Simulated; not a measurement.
# CeBa15O16, PBE +U: a self-consistent calculation at fixed positions

Program: an electronic-structure code (development build), plane waves with its own PAW datasets. The cell is a crystal's, with a point defect. It was generated, and needn't be a real material.

## Input

Lengths are in Å, energies in eV and positions fractional. Keys for the starting density, mixing and convergence are left out.

```yaml
crystal:
  lattice:
    - [-5.54909642, 5.54909642, 5.54909642]
    - [5.54909642, -5.54909642, 5.54909642]
    - [5.54909642, 5.54909642, -5.54909642]
  atoms:
    - { symbol: Ce, position: [0.0, 0.0, 0.0], spin: 1.0 }
    - { symbol: Ba, position: [0.0, 0.25, 0.75] }
    - { symbol: Ba, position: [0.0, 0.5, 0.5] }
    - { symbol: Ba, position: [0.0, 0.75, 0.25] }
    - { symbol: Ba, position: [0.25, 0.0, 0.75] }
    - { symbol: Ba, position: [0.25, 0.25, 0.5] }
    - { symbol: Ba, position: [0.25, 0.5, 0.25] }
    - { symbol: Ba, position: [0.25, 0.75, 0.0] }
    - { symbol: Ba, position: [0.5, 0.0, 0.5] }
    - { symbol: Ba, position: [0.5, 0.25, 0.25] }
    - { symbol: Ba, position: [0.5, 0.5, 0.0] }
    - { symbol: Ba, position: [0.5, 0.75, 0.75] }
    - { symbol: Ba, position: [0.75, 0.0, 0.25] }
    - { symbol: Ba, position: [0.75, 0.25, 0.0] }
    - { symbol: Ba, position: [0.75, 0.5, 0.75] }
    - { symbol: Ba, position: [0.75, 0.75, 0.5] }
    - { symbol: O, position: [0.5, 0.5, 0.5] }
    - { symbol: O, position: [0.5, 0.75, 0.25] }
    - { symbol: O, position: [0.5, 0.0, 0.0] }
    - { symbol: O, position: [0.5, 0.25, 0.75] }
    - { symbol: O, position: [0.75, 0.5, 0.25] }
    - { symbol: O, position: [0.742420414, 0.742420414, 0.0] }
    - { symbol: O, position: [0.742420414, 0.0, 0.742420414] }
    - { symbol: O, position: [0.75, 0.25, 0.5] }
    - { symbol: O, position: [0.0, 0.5, 0.0] }
    - { symbol: O, position: [0.0, 0.742420414, 0.742420414] }
    - { symbol: O, position: [0.0, 0.0, 0.5] }
    - { symbol: O, position: [0.0, 0.257579586, 0.257579586] }
    - { symbol: O, position: [0.25, 0.5, 0.75] }
    - { symbol: O, position: [0.25, 0.75, 0.5] }
    - { symbol: O, position: [0.257579586, 0.0, 0.257579586] }
    - { symbol: O, position: [0.257579586, 0.257579586, 0.0] }
kpoints:
  mp_grid: { grid: [3, 3, 3], shift: [0.0, 0.0, 0.0] }
magnetization:
  spin_polarized: true
scf:
  occupations: { method: fermi_dirac, width: 0.0304 }
hamiltonian:
  pseudopotentials: { kind: paw }
  xc: pbe
  hubbard:
    projectors: all-electron-ortho-atomic
    sites: [{ species: Ce, l: f, u_eff: 4.03 }]
basis:
  ecutwfc: 420
total_charge: 1
```

## Result

- Free energy: -104947.4874 eV per cell, -3279.6090 eV per atom (its zero depends on the PAW datasets)
- Energy extrapolated to zero smearing: -104947.4874 eV per cell
- Valence electrons: 257
- k-points at the start of the run: 4
- Spin: collinear

Electrons near each atom are the smooth valence density's integral over a sphere (radii in Å: Ce 1.40, Ba 1.40, O 0.95). The spheres may overlap, only waves up to 11 Å⁻¹ are summed, and the values aren't ionic charges. The spin moments are the program's own, from other spheres that don't overlap.

| Atom | Electrons | Spin moment, μB |
|---|---|---|
| Ce 1 | 9.08 | 0.99 |
| Ba 2 | 7.41 | 0.00 |
| Ba 3 | 7.42 | 0.00 |
| Ba 4 | 7.41 | 0.00 |
| Ba 5 | 7.41 | 0.00 |
| Ba 6 | 7.41 | 0.00 |
| Ba 7 | 7.41 | 0.00 |
| Ba 8 | 7.41 | 0.00 |
| Ba 9 | 7.42 | 0.00 |
| Ba 10 | 7.41 | 0.00 |
| Ba 11 | 7.42 | 0.00 |
| Ba 12 | 7.41 | 0.00 |
| Ba 13 | 7.41 | 0.00 |
| Ba 14 | 7.41 | 0.00 |
| Ba 15 | 7.41 | 0.00 |
| Ba 16 | 7.41 | 0.00 |
| O 17 | 5.57 | 0.00 |
| O 18 | 5.57 | 0.00 |
| O 19 | 5.57 | 0.00 |
| O 20 | 5.57 | 0.00 |
| O 21 | 5.57 | 0.00 |
| O 22 | 5.56 | -0.01 |
| O 23 | 5.56 | -0.01 |
| O 24 | 5.57 | 0.00 |
| O 25 | 5.57 | 0.00 |
| O 26 | 5.56 | -0.01 |
| O 27 | 5.57 | 0.00 |
| O 28 | 5.56 | -0.01 |
| O 29 | 5.57 | 0.00 |
| O 30 | 5.57 | 0.00 |
| O 31 | 5.56 | -0.01 |
| O 32 | 5.56 | -0.01 |

Eigenvalues of the Hubbard occupation matrices (spin up; spin down):

- Ce 1 4f: 0.01 0.01 0.01 0.02 0.02 0.02 1.00; 0.00 0.01 0.01 0.01 0.01 0.01 0.01

Long-wave Fourier components of the smooth valence density, as its integral over the cell times exp(-iG·r), in electrons:

| h k l | d, Å | Re | Im |
|---|---|---|---|
| 0 0 1 | 7.848 | 0.50 | 0.00 |
| 0 1 0 | 7.848 | 0.50 | 0.00 |
| 0 1 -1 | 7.848 | 0.50 | 0.00 |
| 1 0 0 | 7.848 | 0.50 | 0.00 |
| 1 0 -1 | 7.848 | 0.50 | 0.00 |
| 1 -1 0 | 7.848 | 0.50 | 0.00 |
| 1 1 -1 | 5.549 | 1.49 | 0.00 |
| 1 -1 1 | 5.549 | 1.49 | 0.00 |
| 1 -1 -1 | 5.549 | 1.49 | 0.00 |
| 0 1 1 | 4.531 | 0.49 | 0.00 |
| 0 1 -2 | 4.531 | 0.49 | 0.00 |
| 0 2 -1 | 4.531 | 0.49 | 0.00 |
| 1 0 1 | 4.531 | 0.49 | 0.00 |
| 1 0 -2 | 4.531 | 0.49 | 0.00 |

This state isn't known to be the ground state. An open f shell has many self-consistent states, and a run often ends in a higher one.
